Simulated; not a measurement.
# Si2TbRh2, PBE: a self-consistent calculation at fixed positions

Program: an electronic-structure code (development build), plane waves with its own PAW datasets. The cell is strained, with displaced atoms. It was generated, and needn't be a real material.

## Input

Lengths are in Å, energies in eV and positions fractional. Keys for the starting density, mixing and convergence are left out.

```yaml
crystal:
  lattice:
    - [-0.001147, 3.993297, -0.000222]
    - [3.992898, -0.001147, 0.000953]
    - [1.994698, 1.996349, -4.930947]
  atoms:
    - { symbol: Si, position: [0.386022, 0.36222, 0.217158] }
    - { symbol: Si, position: [0.57375, 0.614809, 0.790918] }
    - { symbol: Tb, position: [0.016496, 0.008704, 0.961067] }
    - { symbol: Rh, position: [0.748783, 0.249454, 0.515159] }
    - { symbol: Rh, position: [0.250628, 0.77518, 0.487685] }
kpoints:
  mp_grid: { grid: [5, 5, 4], shift: [0.0, 0.0, 0.5] }
magnetization:
  spin_polarized: false
scf:
  occupations: { method: fermi_dirac }
  lower_state_search: "off"
hamiltonian:
  pseudopotentials: { kind: paw }
  xc: pbe
basis:
  ecutwfc: 420
```

## Result

- Free energy: -24020.4268 eV per cell, -4804.0854 eV per atom (its zero depends on the PAW datasets)
- Energy extrapolated to zero smearing: -24020.0125 eV per cell
- Valence electrons: 61
- k-points at the start of the run: 50
- Spin: not polarised

Electrons near each atom are the smooth valence density's integral over a sphere (radii in Å: Si 1.40, Tb 1.40, Rh 1.40). The spheres may overlap, only waves up to 11 Å⁻¹ are summed, and the values aren't ionic charges.

| Atom | Electrons |
|---|---|
| Si 1 | 4.07 |
| Si 2 | 4.07 |
| Tb 3 | 16.98 |
| Rh 4 | 16.53 |
| Rh 5 | 16.56 |

Long-wave Fourier components of the smooth valence density, as its integral over the cell times exp(-iG·r), in electrons:

| h k l | d, Å | Re | Im |
|---|---|---|---|
| 0 0 1 | 4.931 | -12.2 | 3.96 |
| 0 1 0 | 3.702 | 13.0 | -1.06 |
| 1 0 1 | 3.701 | 8.71 | 1.62 |
| 1 0 0 | 3.701 | 10.3 | -1.77 |
| 0 1 1 | 3.700 | 10.3 | 2.38 |
| 1 -1 0 | 2.824 | -7.35 | -2.06 |
| 1 1 1 | 2.823 | -7.41 | 3.03 |
| 0 1 -1 | 2.539 | 7.14 | -2.69 |
| 1 0 2 | 2.538 | 12.9 | 3.76 |
| 1 0 -1 | 2.538 | 11.5 | -3.35 |
| 0 1 2 | 2.537 | 7.75 | 4.41 |
| 0 0 2 | 2.466 | 25.0 | 4.33 |
| 1 -1 1 | 2.451 | 26.8 | 3.10 |
| 1 -1 -1 | 2.450 | 27.2 | -1.21 |

This state isn't known to be the ground state.
